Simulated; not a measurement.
# ZnCl2, r2SCAN: a self-consistent calculation at fixed positions

Program: an electronic-structure code (development build), plane waves with its own PAW datasets. The cell is a known structure type with other elements put in, at an estimated volume. It was generated, and needn't be a real material.

## Input

Lengths are in Å, energies in eV and positions fractional. Keys for the starting density, mixing and convergence are left out.

```yaml
crystal:
  lattice:
    - [1.825842, 3.16245, 0.0]
    - [-1.825842, 3.16245, 0.0]
    - [0.0, 0.0, 5.9137]
  atoms:
    - { symbol: Zn, position: [0.0, 0.0, 0.0] }
    - { symbol: Cl, position: [0.3333, 0.3334, 0.25] }
    - { symbol: Cl, position: [0.6667, 0.6666, 0.75] }
kpoints:
  mp_grid: { grid: [6, 6, 3], shift: [0.0, 0.0, 0.5] }
magnetization:
  spin_polarized: false
scf:
  occupations: { method: gaussian, width: 0.1871 }
  lower_state_search: "off"
hamiltonian:
  pseudopotentials: { kind: paw }
  xc: r2scan
basis:
  ecutwfc: 500
```

## Result

- Free energy: -5496.5310 eV per cell, -1832.1770 eV per atom (its zero depends on the PAW datasets)
- Energy extrapolated to zero smearing: -5496.5310 eV per cell
- Valence electrons: 26
- k-points at the start of the run: 34
- Spin: not polarised

Electrons near each atom are the smooth valence density's integral over a sphere (radii in Å: Zn 1.40, Cl 1.28). The spheres may overlap, only waves up to 11 Å⁻¹ are summed, and the values aren't ionic charges.

| Atom | Electrons |
|---|---|
| Zn 1 | 10.88 |
| Cl 2 | 6.19 |
| Cl 3 | 6.19 |

Long-wave Fourier components of the smooth valence density, as the integral over the cell of the density times exp(-iG·r), in electrons:

| h k l | d, Å | Re | Im |
|---|---|---|---|
| 0 0 1 | 5.914 | 10.6 | 0.00 |
| 0 1 0 | 3.163 | 4.81 | 0.00 |
| 1 0 0 | 3.163 | 4.82 | 0.00 |
| 1 1 0 | 3.163 | 4.82 | 0.00 |
| 0 0 2 | 2.957 | 1.48 | 0.00 |
| 0 1 1 | 2.789 | 2.59 | 0.00 |
| 0 1 -1 | 2.789 | 13.4 | 0.00 |
| 1 0 1 | 2.789 | 2.59 | 0.00 |
| 1 0 -1 | 2.789 | 13.4 | 0.00 |
| 1 1 1 | 2.789 | 13.4 | 0.00 |
| 1 1 -1 | 2.789 | 2.59 | 0.00 |
| 0 1 2 | 2.160 | 8.53 | 0.00 |
| 0 1 -2 | 2.160 | 8.72 | 0.00 |
| 1 0 2 | 2.160 | 8.53 | 0.00 |

This state isn't known to be the ground state.
